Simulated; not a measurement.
# Te4Au2Cl2, PBEsol: a self-consistent calculation at fixed positions

Program: an electronic-structure code (development build), plane waves with its own PAW datasets. The cell is a known structure type with other elements put in, at an estimated volume, with no exact symmetry. It was generated, and needn't be a real material.

## Input

Lengths are in Å, energies in eV and positions fractional. Keys for the starting density, mixing and convergence are left out.

```yaml
crystal:
  lattice:
    - [3.84573289, 0.00398733, 0.03282626]
    - [1.91698088, -5.73407361, 0.02934625]
    - [-0.07163846, 0.01912179, -8.56184232]
  atoms:
    - { symbol: Te, position: [0.688323, 0.759675, 0.943596] }
    - { symbol: Te, position: [0.410902, 0.209287, 0.445231] }
    - { symbol: Te, position: [0.391003, 0.199155, 0.053543] }
    - { symbol: Te, position: [0.539654, 0.800875, 0.574712] }
    - { symbol: Au, position: [0.050363, 0.819386, 0.737668] }
    - { symbol: Au, position: [0.893607, 0.185953, 0.242128] }
    - { symbol: Cl, position: [0.829111, 0.347867, 0.800045] }
    - { symbol: Cl, position: [0.214876, 0.651588, 0.276298] }
kpoints:
  mp_grid: { grid: [5, 3, 2], shift: [0.0, 0.5, 0.0] }
magnetization:
  spin_polarized: false
scf:
  occupations: { method: fermi_dirac }
  lower_state_search: "off"
hamiltonian:
  pseudopotentials: { kind: paw }
  xc: pbesol
basis:
  ecutwfc: 420
```

## Result

- Free energy: -55740.9975 eV per cell, -6967.6247 eV per atom (its zero depends on the PAW datasets)
- Energy extrapolated to zero smearing: -55740.9749 eV per cell
- Valence electrons: 116
- k-points at the start of the run: 16
- Spin: not polarised

Electrons near each atom are the smooth valence density's integral over a sphere (radii in Å: Te 1.40, Au 1.40, Cl 1.28). The spheres may overlap, only waves up to 11 Å⁻¹ are summed, and the values aren't ionic charges.

| Atom | Electrons |
|---|---|
| Te 1 | 14.27 |
| Te 2 | 14.23 |
| Te 3 | 14.28 |
| Te 4 | 14.50 |
| Au 5 | 18.43 |
| Au 6 | 18.17 |
| Cl 7 | 6.20 |
| Cl 8 | 6.15 |

Long-wave Fourier components of the smooth valence density, as its integral over the cell times exp(-iG·r), in electrons:

| h k l | d, Å | Re | Im |
|---|---|---|---|
| 0 0 1 | 8.561 | 1.15 | 1.63 |
| 0 1 0 | 5.736 | 19.2 | 0.18 |
| 0 1 -1 | 4.775 | 34.6 | -2.83 |
| 0 1 1 | 4.755 | -40.0 | -2.29 |
| 0 0 2 | 4.280 | -3.56 | -0.90 |
| 1 0 0 | 3.648 | -5.66 | 3.83 |
| 1 1 0 | 3.644 | -7.13 | 3.37 |
| 0 1 -2 | 3.438 | -2.25 | 4.10 |
| 0 1 2 | 3.423 | 3.64 | -8.07 |
| 1 0 -1 | 3.374 | 9.60 | 5.31 |
| 1 1 -1 | 3.374 | -5.41 | 4.54 |
| 1 0 1 | 3.339 | 2.15 | 10.7 |
| 1 1 1 | 3.332 | -5.09 | -3.38 |
| 0 2 0 | 2.868 | -48.4 | -2.79 |

This state isn't known to be the ground state.
